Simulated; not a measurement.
# DyW6S8, r2SCAN +U: a self-consistent calculation at fixed positions

Program: an electronic-structure code (development build), plane waves with its own PAW datasets. The cell is a known structure type with other elements put in, at an estimated volume. It was generated, and needn't be a real material.

## Input

Lengths are in Å, energies in eV and positions fractional. Keys for the starting density, mixing and convergence are left out.

```yaml
crystal:
  lattice:
    - [4.551936, 2.628058, 3.779571]
    - [-4.551936, 2.628058, 3.779571]
    - [0.0, -5.256127, 3.779571]
  atoms:
    - { symbol: Dy, position: [0.0, 0.0, 0.0] }
    - { symbol: W, position: [0.42039, 0.22306, 0.56021] }
    - { symbol: W, position: [0.56021, 0.42039, 0.22306] }
    - { symbol: W, position: [0.22306, 0.56021, 0.42039] }
    - { symbol: W, position: [0.57961, 0.77694, 0.43979] }
    - { symbol: W, position: [0.43979, 0.57961, 0.77694] }
    - { symbol: W, position: [0.77694, 0.43979, 0.57961] }
    - { symbol: S, position: [0.1274, 0.3688, 0.7536] }
    - { symbol: S, position: [0.7536, 0.1274, 0.3688] }
    - { symbol: S, position: [0.3688, 0.7536, 0.1274] }
    - { symbol: S, position: [0.8726, 0.6312, 0.2464] }
    - { symbol: S, position: [0.2464, 0.8726, 0.6312] }
    - { symbol: S, position: [0.6312, 0.2464, 0.8726] }
    - { symbol: S, position: [0.2377, 0.2377, 0.2377] }
    - { symbol: S, position: [0.7623, 0.7623, 0.7623] }
kpoints:
  mp_grid: { grid: [3, 3, 3], shift: [0.0, 0.0, 0.0] }
magnetization:
  spin_polarized: false
scf:
  occupations: { method: fermi_dirac }
hamiltonian:
  pseudopotentials: { kind: paw }
  xc: r2scan
  hubbard:
    projectors: all-electron-ortho-atomic
    sites:
      - { species: Dy, l: f, u_eff: 4.0 }
      - { species: W, l: d, u_eff: 1.26 }
basis:
  ecutwfc: 500
```

## Result

- Free energy: -80246.1307 eV per cell, -5349.7420 eV per atom (its zero depends on the PAW datasets)
- Energy extrapolated to zero smearing: -80246.0014 eV per cell
- Valence electrons: 152
- k-points at the start of the run: 14 (the crystal's symmetry wasn't imposed)
- Spin: not polarised

Electrons near each atom are the smooth valence density's integral over a sphere (radii in Å: Dy 1.40, W 1.40, S 1.32). The spheres may overlap, only waves up to 11 Å⁻¹ are summed, and the values aren't ionic charges.

| Atom | Electrons |
|---|---|
| Dy 1 | 17.83 |
| W 2 | 12.79 |
| W 3 | 12.79 |
| W 4 | 12.79 |
| W 5 | 12.79 |
| W 6 | 12.79 |
| W 7 | 12.79 |
| S 8 | 5.60 |
| S 9 | 5.60 |
| S 10 | 5.60 |
| S 11 | 5.60 |
| S 12 | 5.60 |
| S 13 | 5.60 |
| S 14 | 5.67 |
| S 15 | 5.67 |

Eigenvalues of the Hubbard occupation matrices (for one spin):

- Dy 1 4f: 0.00 0.01 0.82 1.00 1.00 1.00 1.00
- W 2 5d: 0.37 0.40 0.57 0.58 0.59
- W 3 5d: 0.37 0.40 0.57 0.58 0.59
- W 4 5d: 0.37 0.40 0.57 0.58 0.59
- W 5 5d: 0.37 0.40 0.57 0.58 0.59
- W 6 5d: 0.37 0.40 0.57 0.58 0.59
- W 7 5d: 0.37 0.40 0.57 0.58 0.59

Long-wave Fourier components of the smooth valence density, as its integral over the cell times exp(-iG·r), in electrons:

| h k l | d, Å | Re | Im |
|---|---|---|---|
| 0 0 1 | 6.473 | -20.6 | 0.00 |
| 0 1 0 | 6.473 | -20.6 | 0.00 |
| 1 0 0 | 6.473 | -20.6 | 0.00 |
| 0 1 1 | 4.603 | 23.5 | 0.00 |
| 1 0 1 | 4.603 | 23.5 | 0.00 |
| 1 1 0 | 4.603 | 23.5 | 0.00 |
| 0 1 -1 | 4.552 | 22.0 | 0.00 |
| 1 0 -1 | 4.552 | 22.0 | 0.00 |
| 1 -1 0 | 4.552 | 22.0 | 0.00 |
| 1 1 1 | 3.780 | 28.1 | 0.00 |
| 1 -1 1 | 3.724 | 19.0 | 0.00 |
| 1 -1 -1 | 3.724 | 19.0 | 0.00 |
| 1 1 -1 | 3.724 | 19.0 | 0.00 |
| 0 0 2 | 3.237 | 6.14 | 0.00 |

This state isn't known to be the ground state.
